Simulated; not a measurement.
# S8Cu2K2Y4, a composed functional: a self-consistent calculation at fixed positions

Program: an electronic-structure code (development build), plane waves with its own PAW datasets. The cell is a known structure type with other elements put in, then strained and with its atoms displaced. It was generated, and needn't be a real material. It carries a charge of +1 e.

## Input

Lengths are in Å, energies in eV and positions fractional. Keys for the starting density, mixing and convergence are left out.

```yaml
crystal:
  lattice:
    - [4.126285, -0.020548, -0.014568]
    - [2.097943, -6.972705, -0.062692]
    - [0.05, -0.112286, -14.246579]
  atoms:
    - { symbol: S, position: [0.351526, 0.1492, 0.761146] }
    - { symbol: S, position: [0.583337, 0.877497, 0.231568] }
    - { symbol: S, position: [0.016384, 0.023079, 0.997839] }
    - { symbol: S, position: [0.995184, 0.992221, 0.49287] }
    - { symbol: S, position: [0.284371, 0.495135, 0.375619] }
    - { symbol: S, position: [0.741914, 0.540989, 0.886549] }
    - { symbol: S, position: [0.720819, 0.520152, 0.613466] }
    - { symbol: S, position: [0.203007, 0.479634, 0.12024] }
    - { symbol: Cu, position: [0.834862, 0.305654, 0.734491] }
    - { symbol: Cu, position: [0.151875, 0.668712, 0.240326] }
    - { symbol: K, position: [0.098586, 0.759074, 0.750808] }
    - { symbol: K, position: [0.921123, 0.2041, 0.250462] }
    - { symbol: "Y", position: [0.392191, 0.274821, 0.942473] }
    - { symbol: "Y", position: [0.636124, 0.73797, 0.424553] }
    - { symbol: "Y", position: [0.631039, 0.719567, 0.040285] }
    - { symbol: "Y", position: [0.356375, 0.269233, 0.565402] }
kpoints:
  mp_grid: { grid: [5, 3, 2], shift: [0.5, 0.5, 0.0] }
magnetization:
  spin_polarized: false
scf:
  occupations: { method: fermi_dirac }
  lower_state_search: "off"
hamiltonian:
  pseudopotentials: { kind: paw }
  xc: { exchange: { pbe: 0.77, b88: 0.23 }, correlation: pbe }
total_charge: 1
basis:
  ecutwfc: 420
```

## Result

- Free energy: -38993.2698 eV per cell, -2437.0794 eV per atom (its zero depends on the PAW datasets)
- Energy extrapolated to zero smearing: -38993.1674 eV per cell
- Valence electrons: 147
- k-points at the start of the run: 16
- Spin: not polarised

Electrons near each atom are the smooth valence density's integral over a sphere (radii in Å: S 1.32, Cu 1.40, K 1.40, Y 1.40). The spheres may overlap, only waves up to 11 Å⁻¹ are summed, and the values aren't ionic charges.

| Atom | Electrons |
|---|---|
| S 1 | 5.40 |
| S 2 | 5.26 |
| S 3 | 5.28 |
| S 4 | 5.25 |
| S 5 | 5.36 |
| S 6 | 5.37 |
| S 7 | 5.35 |
| S 8 | 5.39 |
| Cu 9 | 18.65 |
| Cu 10 | 18.64 |
| K 11 | 7.81 |
| K 12 | 7.83 |
| Y 13 | 8.68 |
| Y 14 | 8.66 |
| Y 15 | 8.72 |
| Y 16 | 8.65 |

Long-wave Fourier components of the smooth valence density, as the integral over the cell of the density times exp(-iG·r), in electrons:

| h k l | d, Å | Re | Im |
|---|---|---|---|
| 0 0 1 | 14.245 | 1.55 | -0.23 |
| 0 0 2 | 7.122 | -22.5 | -3.01 |
| 0 1 0 | 6.962 | -20.6 | -0.81 |
| 0 1 1 | 6.294 | 34.9 | 2.70 |
| 0 1 -1 | 6.216 | -36.2 | 1.88 |
| 0 1 2 | 5.018 | 5.59 | 3.73 |
| 0 1 -2 | 4.940 | 14.2 | -1.28 |
| 0 0 3 | 4.748 | 5.11 | 1.92 |
| 1 1 0 | 3.967 | 7.32 | 0.96 |
| 0 1 3 | 3.952 | -2.95 | -7.21 |
| 1 0 0 | 3.945 | 11.3 | -0.60 |
| 0 1 -3 | 3.894 | -2.88 | -3.20 |
| 1 1 1 | 3.832 | 16.8 | 3.51 |
| 1 1 -1 | 3.810 | -21.2 | -2.07 |

This state isn't known to be the ground state.
